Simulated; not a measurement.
# N2CSe2, revPBE0: a self-consistent calculation at fixed positions

Program: an electronic-structure code (development build), plane waves with its own PAW datasets. The cell is a known structure type with other elements put in, at an estimated volume. It was generated, and needn't be a real material.

## Input

Lengths are in Å, energies in eV and positions fractional. Keys for the starting density, mixing and convergence are left out.

```yaml
crystal:
  lattice:
    - [0.0, 4.324498, 0.0]
    - [4.324498, 0.0, 0.0]
    - [2.162249, 2.162249, -5.083366]
  atoms:
    - { symbol: "N", position: [0.1419, 0.1419, 0.7162] }
    - { symbol: "N", position: [0.8581, 0.8581, 0.2838] }
    - { symbol: C, position: [0.0, 0.0, 0.0] }
    - { symbol: Se, position: [0.75, 0.25, 0.5] }
    - { symbol: Se, position: [0.25, 0.75, 0.5] }
kpoints:
  mp_grid: { grid: [3, 3, 2], shift: [0, 0, 0] }
magnetization:
  spin_polarized: false
scf:
  occupations: { method: fermi_dirac }
hamiltonian:
  pseudopotentials: { kind: paw }
  xc: revpbe0
basis:
  ecutwfc: 420
```

## Result

The hybrid ran on the mesh above. Its free energy and density were then corrected to a 5×5×4 mesh, by adding the change that a revPBE run showed between the two meshes.

- Free energy: -11957.9173 eV per cell, -2391.5835 eV per atom (its zero depends on the PAW datasets)
- Valence electrons: 46
- k-points at the start of the run: 8
- Spin: not polarised

Electrons near each atom are the smooth valence density's integral over a sphere (radii in Å: N 1.02, C 1.06, Se 1.40). The spheres may overlap, only waves up to 11 Å⁻¹ are summed, and the values aren't ionic charges.

| Atom | Electrons |
|---|---|
| N 1 | 4.75 |
| N 2 | 4.75 |
| C 3 | 4.05 |
| Se 4 | 14.64 |
| Se 5 | 14.64 |

Long-wave Fourier components of the smooth valence density, as its integral over the cell times exp(-iG·r), in electrons:

| h k l | d, Å | Re | Im |
|---|---|---|---|
| 0 0 1 | 5.083 | -25.9 | 0.00 |
| 0 1 0 | 3.979 | 7.66 | 0.00 |
| 0 1 1 | 3.979 | 7.66 | 0.00 |
| 1 0 0 | 3.979 | 7.66 | 0.00 |
| 1 0 1 | 3.979 | 7.66 | 0.00 |
| 1 1 1 | 3.058 | -13.1 | 0.00 |
| 1 -1 0 | 3.058 | -13.1 | 0.00 |
| 0 1 2 | 2.667 | -3.41 | 0.00 |
| 0 1 -1 | 2.667 | -3.41 | 0.00 |
| 1 0 2 | 2.667 | -3.41 | 0.00 |
| 1 0 -1 | 2.667 | -3.41 | 0.00 |
| 1 1 0 | 2.620 | 20.1 | 0.00 |
| 1 1 2 | 2.620 | 20.2 | 0.00 |
| 1 -1 1 | 2.620 | 20.2 | 0.00 |

This state isn't known to be the ground state.
